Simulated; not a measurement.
# Rb2O2Rh, PBE: a self-consistent calculation at fixed positions

Program: an electronic-structure code (development build), plane waves with its own PAW datasets. The cell is a known structure type with other elements put in, at an estimated volume. It was generated, and needn't be a real material.

## Input

Lengths are in Å, energies in eV and positions fractional. Keys for the starting density, mixing and convergence are left out.

```yaml
crystal:
  lattice:
    - [0.0, 4.140585, 0.0]
    - [4.140585, 0.0, 0.0]
    - [2.070292, 2.070292, -6.5329]
  atoms:
    - { symbol: Rb, position: [0.3451, 0.3451, 0.3098] }
    - { symbol: Rb, position: [0.6549, 0.6549, 0.6902] }
    - { symbol: O, position: [0.1273, 0.1273, 0.7454] }
    - { symbol: O, position: [0.8727, 0.8727, 0.2546] }
    - { symbol: Rh, position: [0.0, 0.0, 0.0] }
kpoints:
  mp_grid: { grid: [5, 5, 3], shift: [0.0, 0.0, 0.0] }
magnetization:
  spin_polarized: false
scf:
  occupations: { method: fermi_dirac, width: 0.0363 }
  lower_state_search: "off"
hamiltonian:
  pseudopotentials: { kind: paw }
  xc: pbe
basis:
  ecutwfc: 420
```

## Result

- Free energy: -14070.7117 eV per cell, -2814.1423 eV per atom (its zero depends on the PAW datasets)
- Energy extrapolated to zero smearing: -14070.6885 eV per cell
- Valence electrons: 47
- k-points at the start of the run: 24
- Spin: not polarised

Electrons near each atom are the smooth valence density's integral over a sphere (radii in Å: Rb 1.40, O 0.95, Rh 1.40). The spheres may overlap, only waves up to 11 Å⁻¹ are summed, and the values aren't ionic charges.

| Atom | Electrons |
|---|---|
| Rb 1 | 7.49 |
| Rb 2 | 7.49 |
| O 3 | 5.79 |
| O 4 | 5.79 |
| Rh 5 | 17.71 |

Long-wave Fourier components of the smooth valence density, as its integral over the cell times exp(-iG·r), in electrons:

| h k l | d, Å | Re | Im |
|---|---|---|---|
| 0 0 1 | 6.533 | 9.66 | 0.00 |
| 0 1 0 | 3.947 | 13.6 | 0.00 |
| 0 1 1 | 3.947 | 13.6 | 0.00 |
| 1 0 0 | 3.947 | 13.6 | 0.00 |
| 1 0 1 | 3.947 | 13.6 | 0.00 |
| 0 0 2 | 3.267 | -4.59 | 0.00 |
| 0 1 2 | 3.001 | 12.1 | 0.00 |
| 0 1 -1 | 3.001 | 12.1 | 0.00 |
| 1 0 2 | 3.001 | 12.1 | 0.00 |
| 1 0 -1 | 3.001 | 12.1 | 0.00 |
| 1 -1 0 | 2.928 | 27.1 | 0.00 |
| 1 1 1 | 2.928 | 27.1 | 0.00 |
| 1 -1 -1 | 2.672 | 6.43 | 0.00 |
| 1 1 0 | 2.672 | 6.43 | 0.00 |

This state isn't known to be the ground state.
